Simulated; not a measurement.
# Ru4As4, r2SCAN: a self-consistent calculation at fixed positions

Program: an electronic-structure code (development build), plane waves with its own PAW datasets. The cell is a crystal's, with a point defect. It was generated, and needn't be a real material.

## Input

Lengths are in Å, energies in eV and positions fractional. Keys for the starting density, mixing and convergence are left out.

```yaml
crystal:
  lattice:
    - [5.62235, -0.0069, -0.115788]
    - [-0.004286, 3.514463, -0.013505]
    - [-0.12781, -0.024001, 6.182035]
  atoms:
    - { symbol: Ru, position: [0.967663, 0.265073, 0.200714] }
    - { symbol: Ru, position: [0.518835, 0.777273, 0.68681] }
    - { symbol: Ru, position: [0.484984, 0.235324, 0.279353] }
    - { symbol: As, position: [0.035125, 0.762588, 0.751435] }
    - { symbol: Ru, position: [0.20105, 0.30517, 0.571511] }
    - { symbol: As, position: [0.285584, 0.719538, 0.074207] }
    - { symbol: As, position: [0.674321, 0.224677, 0.928756] }
    - { symbol: As, position: [0.756742, 0.745646, 0.430874] }
kpoints:
  mp_grid: { grid: [3, 5, 3], shift: [0.5, 0.0, 0.5] }
magnetization:
  spin_polarized: false
scf:
  occupations: { method: methfessel_paxton, width: 0.0171 }
  lower_state_search: "off"
hamiltonian:
  pseudopotentials: { kind: paw }
  xc: r2scan
basis:
  ecutwfc: 500
```

## Result

- Free energy: -43017.6547 eV per cell, -5377.2068 eV per atom (its zero depends on the PAW datasets)
- Energy extrapolated to zero smearing: -43017.6546 eV per cell
- Valence electrons: 124
- k-points at the start of the run: 23
- Spin: not polarised

Electrons near each atom are the smooth valence density's integral over a sphere (radii in Å: Ru 1.40, As 1.40). The spheres may overlap, only waves up to 11 Å⁻¹ are summed, and the values aren't ionic charges.

| Atom | Electrons |
|---|---|
| Ru 1 | 15.37 |
| Ru 2 | 15.75 |
| Ru 3 | 15.63 |
| As 4 | 14.72 |
| Ru 5 | 15.65 |
| As 6 | 14.47 |
| As 7 | 14.57 |
| As 8 | 14.86 |

Long-wave Fourier components of the smooth valence density, as its integral over the cell times exp(-iG·r), in electrons:

| h k l | d, Å | Re | Im |
|---|---|---|---|
| 0 0 1 | 6.178 | -4.38 | -0.61 |
| 1 0 0 | 5.619 | -5.25 | -0.84 |
| 1 0 -1 | 4.245 | -3.17 | -1.99 |
| 1 0 1 | 4.074 | 2.27 | 0.49 |
| 0 1 0 | 3.514 | -1.68 | 0.48 |
| 0 0 2 | 3.089 | -9.35 | -9.41 |
| 0 1 -1 | 3.065 | 22.9 | -8.48 |
| 0 1 1 | 3.045 | -18.9 | -3.28 |
| 1 -1 0 | 2.983 | -5.81 | 5.42 |
| 1 1 0 | 2.976 | -2.17 | 6.32 |
| 2 0 0 | 2.809 | 3.65 | -9.11 |
| 1 0 -2 | 2.755 | 21.8 | 6.49 |
| 1 1 -1 | 2.712 | 36.7 | 3.14 |
| 1 -1 -1 | 2.703 | -31.8 | -2.61 |

This state isn't known to be the ground state.
